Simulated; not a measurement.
# ONH2, r2SCAN: a self-consistent calculation at fixed positions

Program: an electronic-structure code (development build), plane waves with its own PAW datasets. The system is an isolated atom, molecule or cluster in a periodic box.

## Input

Lengths are in Å, energies in eV and positions fractional. Keys for the starting density, mixing and convergence are left out.

```yaml
crystal:
  lattice:
    - [10.526401, 0.0, 0.0]
    - [0.0, 9.616339, 0.0]
    - [0.0, 0.0, 9.358099]
  atoms:
    - { symbol: O, position: [0.436573898, 0.487700853, 0.475569756] }
    - { symbol: "N", position: [0.557677781, 0.511605725, 0.51811884], spin: 1.0 }
    - { symbol: H, position: [0.40471571, 0.58367519, 0.458932404] }
    - { symbol: H, position: [0.59528429, 0.41632481, 0.541067596] }
kpoints:
  mp_grid: { grid: [1, 1, 1], shift: [0.0, 0.0, 0.0] }
magnetization:
  spin_polarized: true
scf:
  occupations: { method: gaussian, width: 0.0183 }
hamiltonian:
  pseudopotentials: { kind: paw }
  xc: r2scan
basis:
  ecutwfc: 500
```

## Result

- Free energy: -982.1217 eV per cell, -245.5304 eV per atom (its zero depends on the PAW datasets)
- Energy extrapolated to zero smearing: -982.1217 eV per cell
- Valence electrons: 13
- k-points at the start of the run: 1
- Spin: collinear
- Total spin moment of the cell: about 1.0 μB

Electrons near each atom are the smooth valence density's integral over a sphere (radii in Å: O 0.95, N 1.02, H 0.66). The spheres may overlap, only waves up to 11 Å⁻¹ are summed, and the values aren't ionic charges. The spin moments are the program's own, from other spheres that don't overlap.

| Atom | Electrons | Spin moment, μB |
|---|---|---|
| O 1 | 5.97 | 0.09 |
| N 2 | 5.22 | 0.22 |
| H 3 | 0.99 | 0.00 |
| H 4 | 0.97 | -0.01 |

Long-wave Fourier components of the smooth valence density, as its integral over the cell times exp(-iG·r), in electrons:

| h k l | d, Å | Re | Im |
|---|---|---|---|
| 1 0 0 | 10.526 | -11.5 | -0.48 |
| 0 1 0 | 9.616 | -12.2 | -0.10 |
| 0 0 1 | 9.358 | -12.3 | -0.32 |
| 1 1 0 | 7.100 | 10.8 | 0.59 |
| 1 -1 0 | 7.100 | 10.8 | 0.41 |
| 1 0 1 | 6.994 | 10.1 | 0.75 |
| 1 0 -1 | 6.994 | 11.6 | 0.18 |
| 0 1 1 | 6.707 | 11.6 | 0.42 |
| 0 1 -1 | 6.707 | 11.5 | -0.22 |
| 1 1 1 | 5.656 | -9.58 | -0.84 |
| 1 1 -1 | 5.656 | -10.9 | -0.30 |
| 1 -1 1 | 5.656 | -9.56 | -0.71 |
| 1 -1 -1 | 5.656 | -11.0 | -0.09 |
| 2 0 0 | 5.263 | 7.64 | 0.86 |

This state isn't known to be the ground state.
